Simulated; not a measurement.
# Zn2F4, a composed functional: a self-consistent calculation at fixed positions

Program: an electronic-structure code (development build), plane waves with its own PAW datasets. The cell is strained, with displaced atoms. It was generated, and needn't be a real material.

## Input

Lengths are in Å, energies in eV and positions fractional. Keys for the starting density, mixing and convergence are left out.

```yaml
crystal:
  lattice:
    - [4.604446, -0.049612, -0.029754]
    - [-0.049612, 4.677389, -0.018689]
    - [-0.019819, -0.012448, 3.070415]
  atoms:
    - { symbol: Zn, position: [0.040381, 0.02272, 0.981384] }
    - { symbol: Zn, position: [0.490695, 0.520291, 0.525497] }
    - { symbol: F, position: [0.328947, 0.332366, 0.986903] }
    - { symbol: F, position: [0.21503, 0.813143, 0.494923] }
    - { symbol: F, position: [0.709655, 0.692075, 0.047426] }
    - { symbol: F, position: [0.825197, 0.220826, 0.54732] }
kpoints:
  mp_grid: { grid: [3, 3, 4], shift: [0, 0, 0] }
magnetization:
  spin_polarized: false
scf:
  occupations: { method: fermi_dirac, width: 0.0182 }
hamiltonian:
  pseudopotentials: { kind: paw }
  xc: { exchange: pbesol, correlation: pbesol, exx: { coeff: 0.056 } }
basis:
  ecutwfc: 420
```

## Result

The hybrid ran on the mesh above. Its free energy and density were then corrected to a 4×4×6 mesh, by adding the change that a PBEsol run showed between the two meshes.

- Free energy: -9772.6514 eV per cell, -1628.7752 eV per atom (its zero depends on the PAW datasets)
- Valence electrons: 52
- k-points at the start of the run: 19
- Spin: not polarised

Electrons near each atom are the smooth valence density's integral over a sphere (radii in Å: Zn 1.40, F 0.96). The spheres may overlap, only waves up to 11 Å⁻¹ are summed, and the values aren't ionic charges.

| Atom | Electrons |
|---|---|
| Zn 1 | 11.72 |
| Zn 2 | 12.17 |
| F 3 | 6.79 |
| F 4 | 6.76 |
| F 5 | 6.73 |
| F 6 | 6.73 |

Long-wave Fourier components of the smooth valence density, as its integral over the cell times exp(-iG·r), in electrons:

| h k l | d, Å | Re | Im |
|---|---|---|---|
| 0 1 0 | 4.676 | -1.84 | -0.12 |
| 1 0 0 | 4.603 | -0.64 | -2.95 |
| 1 -1 0 | 3.316 | 19.5 | 0.35 |
| 1 1 0 | 3.246 | 20.1 | -5.06 |
| 0 0 1 | 3.070 | 0.03 | 2.62 |
| 0 1 -1 | 2.576 | 4.89 | -2.03 |
| 1 0 -1 | 2.570 | 7.57 | -1.06 |
| 0 1 1 | 2.557 | 11.4 | -1.64 |
| 1 0 1 | 2.539 | 8.77 | -0.17 |
| 0 2 0 | 2.338 | 0.68 | -1.35 |
| 2 0 0 | 2.302 | 0.20 | 0.70 |
| 1 -1 -1 | 2.257 | 17.1 | -2.57 |
| 1 -1 1 | 2.249 | 14.8 | -2.41 |
| 1 1 -1 | 2.247 | -14.5 | -2.82 |

This state isn't known to be the ground state.
